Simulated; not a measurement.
# F2Ga4Se4, PBEsol: a self-consistent calculation at fixed positions

Program: an electronic-structure code (development build), plane waves with its own PAW datasets. The cell is a known structure type with other elements put in, at an estimated volume. It was generated, and needn't be a real material.

## Input

Lengths are in Å, energies in eV and positions fractional. Keys for the starting density, mixing and convergence are left out.

```yaml
crystal:
  lattice:
    - [0.0, 6.727004, 0.0]
    - [6.727004, 0.0, 0.0]
    - [3.363502, 3.363502, -4.965809]
  atoms:
    - { symbol: F, position: [0.021, 0.021, 0.958] }
    - { symbol: F, position: [0.771, 0.271, 0.458] }
    - { symbol: Ga, position: [0.61, 0.41, 0.18] }
    - { symbol: Ga, position: [0.16, 0.46, 0.68] }
    - { symbol: Ga, position: [0.21, 0.41, 0.18] }
    - { symbol: Ga, position: [0.16, 0.86, 0.68] }
    - { symbol: Se, position: [0.95, 0.67, 0.66] }
    - { symbol: Se, position: [0.42, 0.64, 0.16] }
    - { symbol: Se, position: [0.39, 0.67, 0.66] }
    - { symbol: Se, position: [0.42, 0.2, 0.16] }
kpoints:
  mp_grid: { grid: [3, 3, 4], shift: [0.0, 0.0, 0.0] }
magnetization:
  spin_polarized: false
scf:
  occupations: { method: fermi_dirac, width: 0.0152 }
  lower_state_search: "off"
hamiltonian:
  pseudopotentials: { kind: paw }
  xc: pbesol
basis:
  ecutwfc: 420
```

## Result

- Free energy: -38259.2478 eV per cell, -3825.9248 eV per atom (its zero depends on the PAW datasets)
- Energy extrapolated to zero smearing: -38259.2436 eV per cell
- Valence electrons: 130
- k-points at the start of the run: 14
- Spin: not polarised

Electrons near each atom are the smooth valence density's integral over a sphere (radii in Å: F 0.96, Ga 1.40, Se 1.40). The spheres may overlap, only waves up to 11 Å⁻¹ are summed, and the values aren't ionic charges.

| Atom | Electrons |
|---|---|
| F 1 | 6.54 |
| F 2 | 6.54 |
| Ga 3 | 13.02 |
| Ga 4 | 13.02 |
| Ga 5 | 13.02 |
| Ga 6 | 13.02 |
| Se 7 | 15.79 |
| Se 8 | 15.79 |
| Se 9 | 15.79 |
| Se 10 | 15.79 |

Long-wave Fourier components of the smooth valence density, as its integral over the cell times exp(-iG·r), in electrons:

| h k l | d, Å | Re | Im |
|---|---|---|---|
| 0 1 0 | 5.570 | -35.4 | 8.52 |
| 0 1 1 | 5.570 | -35.4 | -8.52 |
| 1 0 0 | 5.570 | -8.52 | -35.4 |
| 1 0 1 | 5.570 | -8.52 | 35.4 |
| 1 1 0 | 3.435 | 21.2 | 15.5 |
| 1 1 2 | 3.435 | 21.2 | -15.5 |
| 1 -1 1 | 3.435 | 21.2 | -15.5 |
| 1 -1 -1 | 3.435 | 21.2 | 15.5 |
| 0 2 1 | 3.364 | 17.3 | 0.00 |
| 2 0 1 | 3.364 | 17.3 | 0.00 |
| 0 1 2 | 2.970 | 36.4 | 19.7 |
| 0 1 -1 | 2.970 | 36.3 | -19.7 |
| 1 0 2 | 2.970 | -19.7 | 36.4 |
| 1 0 -1 | 2.970 | -19.7 | -36.3 |

This state isn't known to be the ground state.
